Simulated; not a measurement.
# Cs2Ag5CdSe4, PBEsol: a self-consistent calculation at fixed positions

Program: an electronic-structure code (development build), plane waves with its own PAW datasets. The cell is a crystal's, with a point defect. It was generated, and needn't be a real material.

## Input

Lengths are in Å, energies in eV and positions fractional. Keys for the starting density, mixing and convergence are left out.

```yaml
crystal:
  lattice:
    - [0.031225, 4.397345, 0.029316]
    - [8.364016, -2.139816, 0.012308]
    - [3.473953, -0.030845, -8.312774]
  atoms:
    - { symbol: Cs, position: [0.160443, 0.28447, 0.958957] }
    - { symbol: Cs, position: [0.783729, 0.696517, 0.068762] }
    - { symbol: Ag, position: [0.588408, 0.192201, 0.367634] }
    - { symbol: Cd, position: [0.405603, 0.819622, 0.619546] }
    - { symbol: Se, position: [0.525975, 0.03059, 0.778237] }
    - { symbol: Se, position: [0.52462, 0.980589, 0.23666] }
    - { symbol: Ag, position: [0.070114, 0.115397, 0.604508] }
    - { symbol: Ag, position: [0.965461, 0.912207, 0.380721] }
    - { symbol: Se, position: [0.151091, 0.405119, 0.312411] }
    - { symbol: Se, position: [0.820405, 0.609003, 0.673799] }
    - { symbol: Ag, position: [0.676834, 0.379234, 0.555629] }
    - { symbol: Ag, position: [0.31336, 0.625978, 0.424486] }
kpoints:
  mp_grid: { grid: [4, 3, 2], shift: [0.5, 0.5, 0.5] }
magnetization:
  spin_polarized: false
scf:
  occupations: { method: cold, width: 0.023 }
  lower_state_search: "off"
hamiltonian:
  pseudopotentials: { kind: paw }
  xc: pbesol
basis:
  ecutwfc: 420
```

## Result

- Free energy: -78668.0117 eV per cell, -6555.6676 eV per atom (its zero depends on the PAW datasets)
- Energy extrapolated to zero smearing: -78668.0118 eV per cell
- Valence electrons: 197
- k-points at the start of the run: 12
- Spin: not polarised

Electrons near each atom are the smooth valence density's integral over a sphere (radii in Å: Cs 1.40, Ag 1.40, Cd 1.40, Se 1.40). The spheres may overlap, only waves up to 11 Å⁻¹ are summed, and the values aren't ionic charges.

| Atom | Electrons |
|---|---|
| Cs 1 | 6.70 |
| Cs 2 | 6.70 |
| Ag 3 | 18.14 |
| Cd 4 | 18.77 |
| Se 5 | 15.00 |
| Se 6 | 15.18 |
| Ag 7 | 18.06 |
| Ag 8 | 18.16 |
| Se 9 | 15.08 |
| Se 10 | 15.01 |
| Ag 11 | 18.07 |
| Ag 12 | 18.11 |

Long-wave Fourier components of the smooth valence density, as its integral over the cell times exp(-iG·r), in electrons:

| h k l | d, Å | Re | Im |
|---|---|---|---|
| 0 0 1 | 8.323 | -80.4 | -5.67 |
| 0 1 0 | 7.741 | 18.8 | -1.99 |
| 0 1 1 | 7.209 | -5.23 | 0.70 |
| 0 1 -1 | 4.822 | 9.45 | -1.53 |
| 0 1 2 | 4.443 | -9.85 | 1.22 |
| 1 0 0 | 4.250 | -19.2 | 1.42 |
| 1 -1 0 | 4.210 | -22.1 | 2.23 |
| 0 2 1 | 4.173 | 19.3 | -5.16 |
| 0 0 2 | 4.162 | -9.09 | 1.76 |
| 1 -1 -1 | 3.946 | -10.2 | 1.92 |
| 1 0 1 | 3.935 | -7.19 | 0.54 |
| 0 2 0 | 3.870 | 11.5 | -2.60 |
| 1 0 -1 | 3.651 | 12.1 | 5.24 |
| 0 2 2 | 3.604 | -33.4 | 8.47 |

This state isn't known to be the ground state.
